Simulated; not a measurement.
# BaZn3, PBE: a self-consistent calculation at fixed positions

Program: an electronic-structure code (development build), plane waves with its own PAW datasets. The cell is a known structure type with other elements put in, then strained and with its atoms displaced. It was generated, and needn't be a real material.

## Input

Lengths are in Å, energies in eV and positions fractional. Keys for the starting density, mixing and convergence are left out.

```yaml
crystal:
  lattice:
    - [4.433569, -0.004421, 0.007661]
    - [-0.004421, 4.424494, -0.002925]
    - [0.007661, -0.002925, 4.416046]
  atoms:
    - { symbol: Ba, position: [0.039431, 0.947941, 0.987803] }
    - { symbol: Zn, position: [0.031811, 0.517308, 0.469941] }
    - { symbol: Zn, position: [0.491565, 0.02509, 0.46991] }
    - { symbol: Zn, position: [0.498329, 0.499839, 0.002025] }
kpoints:
  mp_grid: { grid: [4, 4, 4], shift: [0.0, 0.5, 0.0] }
magnetization:
  spin_polarized: false
scf:
  occupations: { method: fermi_dirac, width: 0.0138 }
  lower_state_search: "off"
hamiltonian:
  pseudopotentials: { kind: paw }
  xc: pbe
basis:
  ecutwfc: 420
```

## Result

- Free energy: -15905.4306 eV per cell, -3976.3577 eV per atom (its zero depends on the PAW datasets)
- Energy extrapolated to zero smearing: -15905.4284 eV per cell
- Valence electrons: 46
- k-points at the start of the run: 32
- Spin: not polarised

Electrons near each atom are the smooth valence density's integral over a sphere (radii in Å: Ba 1.40, Zn 1.40). The spheres may overlap, only waves up to 11 Å⁻¹ are summed, and the values aren't ionic charges.

| Atom | Electrons |
|---|---|
| Ba 1 | 7.55 |
| Zn 2 | 11.17 |
| Zn 3 | 11.14 |
| Zn 4 | 11.16 |

Long-wave Fourier components of the smooth valence density, as its integral over the cell times exp(-iG·r), in electrons:

| h k l | d, Å | Re | Im |
|---|---|---|---|
| 1 0 0 | 4.434 | -4.50 | -4.08 |
| 0 1 0 | 4.425 | -4.52 | 1.42 |
| 0 0 1 | 4.416 | -3.82 | -3.44 |
| 1 -1 0 | 3.135 | -5.29 | -2.93 |
| 1 0 1 | 3.134 | -5.24 | 1.55 |
| 1 1 0 | 3.129 | -4.49 | 3.89 |
| 0 1 -1 | 3.128 | -4.92 | 1.16 |
| 0 1 1 | 3.123 | -5.24 | 1.93 |
| 1 0 -1 | 3.123 | -4.56 | 0.73 |
| 1 -1 1 | 2.560 | 24.4 | 2.64 |
| 1 1 1 | 2.555 | 25.1 | 0.13 |
| 1 -1 -1 | 2.552 | 24.4 | -3.16 |
| 1 1 -1 | 2.551 | 23.9 | -5.66 |
| 2 0 0 | 2.217 | 21.5 | -2.55 |

This state isn't known to be the ground state.
